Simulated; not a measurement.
# S2SbTl, a composed functional: a self-consistent calculation at fixed positions

Program: an electronic-structure code (development build), plane waves with its own PAW datasets. The cell is a known structure type with other elements put in, then strained and with its atoms displaced. It was generated, and needn't be a real material.

## Input

Lengths are in Å, energies in eV and positions fractional. Keys for the starting density, mixing and convergence are left out.

```yaml
crystal:
  lattice:
    - [1.936468, 3.775815, 0.104474]
    - [-1.978292, 3.799962, 0.06182]
    - [0.088816, -2.35672, 7.076317]
  atoms:
    - { symbol: S, position: [0.18047, 0.325252, 0.736996] }
    - { symbol: S, position: [0.676883, 0.87176, 0.255121] }
    - { symbol: Sb, position: [0.536906, 0.497174, 0.499174] }
    - { symbol: Tl, position: [0.972732, 0.072398, 0.036447] }
kpoints:
  mp_grid: { grid: [5, 5, 3], shift: [0.0, 0.0, 0.0] }
magnetization:
  spin_polarized: false
scf:
  occupations: { method: fermi_dirac }
  lower_state_search: "off"
hamiltonian:
  pseudopotentials: { kind: paw }
  xc:
    exchange: { pbe: { weight: 1.0, kappa: 0.661, mu: 0.1044 } }
    correlation: pbe
basis:
  ecutwfc: 420
```

## Result

- Free energy: -19379.4023 eV per cell, -4844.8506 eV per atom (its zero depends on the PAW datasets)
- Energy extrapolated to zero smearing: -19379.3984 eV per cell
- Valence electrons: 40
- k-points at the start of the run: 38
- Spin: not polarised

Electrons near each atom are the smooth valence density's integral over a sphere (radii in Å: S 1.32, Sb 1.40, Tl 1.40). The spheres may overlap, only waves up to 11 Å⁻¹ are summed, and the values aren't ionic charges.

| Atom | Electrons |
|---|---|
| S 1 | 5.07 |
| S 2 | 5.19 |
| Sb 3 | 12.78 |
| Tl 4 | 11.20 |

Long-wave Fourier components of the smooth valence density, as its integral over the cell times exp(-iG·r), in electrons:

| h k l | d, Å | Re | Im |
|---|---|---|---|
| 0 0 1 | 7.125 | -2.79 | -2.63 |
| 1 1 -1 | 3.698 | -2.13 | 1.85 |
| 1 1 0 | 3.620 | 11.0 | -3.28 |
| 0 0 2 | 3.562 | 10.6 | -3.79 |
| 0 1 0 | 3.450 | -1.82 | -4.12 |
| 1 0 0 | 3.437 | -1.72 | 3.50 |
| 0 1 -1 | 3.320 | 12.1 | 1.98 |
| 1 0 -1 | 3.253 | 10.7 | -1.65 |
| 1 1 -2 | 3.024 | 20.6 | -1.94 |
| 1 0 1 | 2.958 | 19.7 | 0.06 |
| 0 1 1 | 2.927 | 17.8 | -6.80 |
| 1 1 1 | 2.900 | -1.59 | -1.61 |
| 0 1 -2 | 2.703 | -2.00 | 0.02 |
| 1 0 -2 | 2.638 | -2.35 | 5.57 |

This state isn't known to be the ground state.
